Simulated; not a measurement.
# Gd2H6, PBE: a self-consistent calculation at fixed positions

Program: an electronic-structure code (development build), plane waves with its own PAW datasets. The cell is a known structure type with other elements put in, at an estimated volume. It was generated, and needn't be a real material.

## Input

Lengths are in Å, energies in eV and positions fractional. Keys for the starting density, mixing and convergence are left out.

```yaml
crystal:
  lattice:
    - [4.27657168, 0.0, 0.0]
    - [0.0, 4.27657168, 0.0]
    - [0.0, 0.0, 4.27657168]
  atoms:
    - { symbol: Gd, position: [0.0, 0.0, 0.0], spin: 7.0 }
    - { symbol: Gd, position: [0.5, 0.5, 0.5], spin: 7.0 }
    - { symbol: H, position: [0.25, 0.0, 0.5], spin: 0.0 }
    - { symbol: H, position: [0.5, 0.75, 0.0], spin: 0.0 }
    - { symbol: H, position: [0.75, 0.0, 0.5], spin: 0.0 }
    - { symbol: H, position: [0.5, 0.25, 0.0], spin: 0.0 }
    - { symbol: H, position: [0.0, 0.5, 0.75], spin: 0.0 }
    - { symbol: H, position: [0.0, 0.5, 0.25], spin: 0.0 }
kpoints:
  mp_grid: { grid: [4, 4, 4], shift: [0.5, 0.5, 0.5] }
magnetization:
  spin_polarized: true
scf:
  occupations: { method: fermi_dirac }
hamiltonian:
  pseudopotentials: { kind: paw }
  xc: pbe
basis:
  ecutwfc: 420
```

## Result

- Free energy: -18764.0287 eV per cell, -2345.5036 eV per atom (its zero depends on the PAW datasets)
- Energy extrapolated to zero smearing: -18764.0285 eV per cell
- Valence electrons: 42
- k-points at the start of the run: 4
- Spin: collinear
- Total spin moment of the cell: about 14.0 μB

Electrons near each atom are the smooth valence density's integral over a sphere (radii in Å: Gd 1.40, H 0.66). The spheres may overlap, only waves up to 11 Å⁻¹ are summed, and the values aren't ionic charges. The spin moments are the program's own, from other spheres that don't overlap.

| Atom | Electrons | Spin moment, μB |
|---|---|---|
| Gd 1 | 15.64 | 6.83 |
| Gd 2 | 15.64 | 6.83 |
| H 3 | 0.65 | -0.01 |
| H 4 | 0.65 | -0.01 |
| H 5 | 0.65 | -0.01 |
| H 6 | 0.65 | -0.01 |
| H 7 | 0.65 | -0.01 |
| H 8 | 0.65 | -0.01 |

Long-wave Fourier components of the smooth valence density, as the integral over the cell of the density times exp(-iG·r), in electrons:

| h k l | d, Å | Re | Im |
|---|---|---|---|
| 0 1 1 | 3.024 | 19.4 | 0.00 |
| 0 1 -1 | 3.024 | 19.4 | 0.00 |
| 1 0 1 | 3.024 | 19.4 | 0.00 |
| 1 0 -1 | 3.024 | 19.4 | 0.00 |
| 1 1 0 | 3.024 | 19.4 | 0.00 |
| 1 -1 0 | 3.024 | 19.4 | 0.00 |
| 0 0 2 | 2.138 | 15.5 | 0.00 |
| 0 2 0 | 2.138 | 15.5 | 0.00 |
| 2 0 0 | 2.138 | 15.5 | 0.00 |
| 0 1 2 | 1.913 | 1.73 | 0.00 |
| 0 1 -2 | 1.913 | 1.73 | 0.00 |
| 0 2 1 | 1.913 | -1.73 | 0.00 |
| 0 2 -1 | 1.913 | -1.73 | 0.00 |
| 1 0 2 | 1.913 | -1.73 | 0.00 |

This state isn't known to be the ground state.
